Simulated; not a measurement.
# Cl6Ti2, r2SCAN +U: a self-consistent calculation at fixed positions

Program: an electronic-structure code (development build), plane waves with its own PAW datasets. The cell is strained, with displaced atoms. It was generated, and needn't be a real material.

## Input

Lengths are in Å, energies in eV and positions fractional. Keys for the starting density, mixing and convergence are left out.

```yaml
crystal:
  lattice:
    - [6.556689, 0.028462, 0.064699]
    - [-3.253696, 5.434568, -0.005506]
    - [0.060056, 0.028771, 6.048374]
  atoms:
    - { symbol: Cl, position: [0.313513, 0.006886, 0.264856] }
    - { symbol: Cl, position: [0.329346, 0.310435, 0.758257] }
    - { symbol: Cl, position: [0.98959, 0.295943, 0.247686] }
    - { symbol: Cl, position: [0.684946, 0.010509, 0.726943] }
    - { symbol: Cl, position: [0.684322, 0.685069, 0.258747] }
    - { symbol: Cl, position: [0.013375, 0.70586, 0.759243] }
    - { symbol: Ti, position: [0.002819, 0.007361, 0.000874], spin: 1.0 }
    - { symbol: Ti, position: [0.994527, 0.988678, 0.501836], spin: 1.0 }
kpoints:
  mp_grid: { grid: [3, 4, 3], shift: [0.0, 0.0, 0.5] }
magnetization:
  spin_polarized: true
scf:
  occupations: { method: fermi_dirac }
hamiltonian:
  pseudopotentials: { kind: paw }
  xc: r2scan
  hubbard:
    projectors: all-electron-ortho-atomic
    sites: [{ species: Ti, l: d, u_eff: 3.08 }]
basis:
  ecutwfc: 500
```

## Result

- Free energy: -11520.9033 eV per cell, -1440.1129 eV per atom (its zero depends on the PAW datasets)
- Energy extrapolated to zero smearing: -11520.9033 eV per cell
- Valence electrons: 66
- k-points at the start of the run: 19
- Spin: collinear
- Total spin moment of the cell: about 0.0 μB

Electrons near each atom are the smooth valence density's integral over a sphere (radii in Å: Cl 1.28, Ti 1.40). The spheres may overlap, only waves up to 11 Å⁻¹ are summed, and the values aren't ionic charges. The spin moments are the program's own, from other spheres that don't overlap.

| Atom | Electrons | Spin moment, μB |
|---|---|---|
| Cl 1 | 6.22 | 0.00 |
| Cl 2 | 6.22 | 0.00 |
| Cl 3 | 6.26 | 0.00 |
| Cl 4 | 6.20 | 0.00 |
| Cl 5 | 6.23 | 0.00 |
| Cl 6 | 6.27 | 0.01 |
| Ti 7 | 10.59 | -0.82 |
| Ti 8 | 10.64 | 0.82 |

Long-wave Fourier components of the smooth valence density, as the integral over the cell of the density times exp(-iG·r), in electrons:

| h k l | d, Å | Re | Im |
|---|---|---|---|
| 0 0 1 | 6.047 | -1.01 | 0.02 |
| 1 0 0 | 5.639 | 21.6 | 0.24 |
| 1 -1 0 | 5.596 | 22.5 | -0.99 |
| 0 1 0 | 5.449 | 23.3 | -0.44 |
| 1 0 1 | 4.170 | 1.36 | -1.58 |
| 1 -1 1 | 4.132 | 1.20 | -0.40 |
| 1 -1 -1 | 4.083 | -0.55 | 0.65 |
| 1 0 -1 | 4.080 | 0.19 | -0.80 |
| 0 1 1 | 4.067 | -1.45 | -1.04 |
| 0 1 -1 | 4.029 | -0.99 | -1.42 |
| 2 -1 0 | 3.278 | 2.87 | 0.09 |
| 1 1 0 | 3.189 | 5.56 | 0.62 |
| 1 -2 0 | 3.166 | 3.42 | -0.44 |
| 0 0 2 | 3.024 | -6.97 | 0.48 |

This state isn't known to be the ground state.
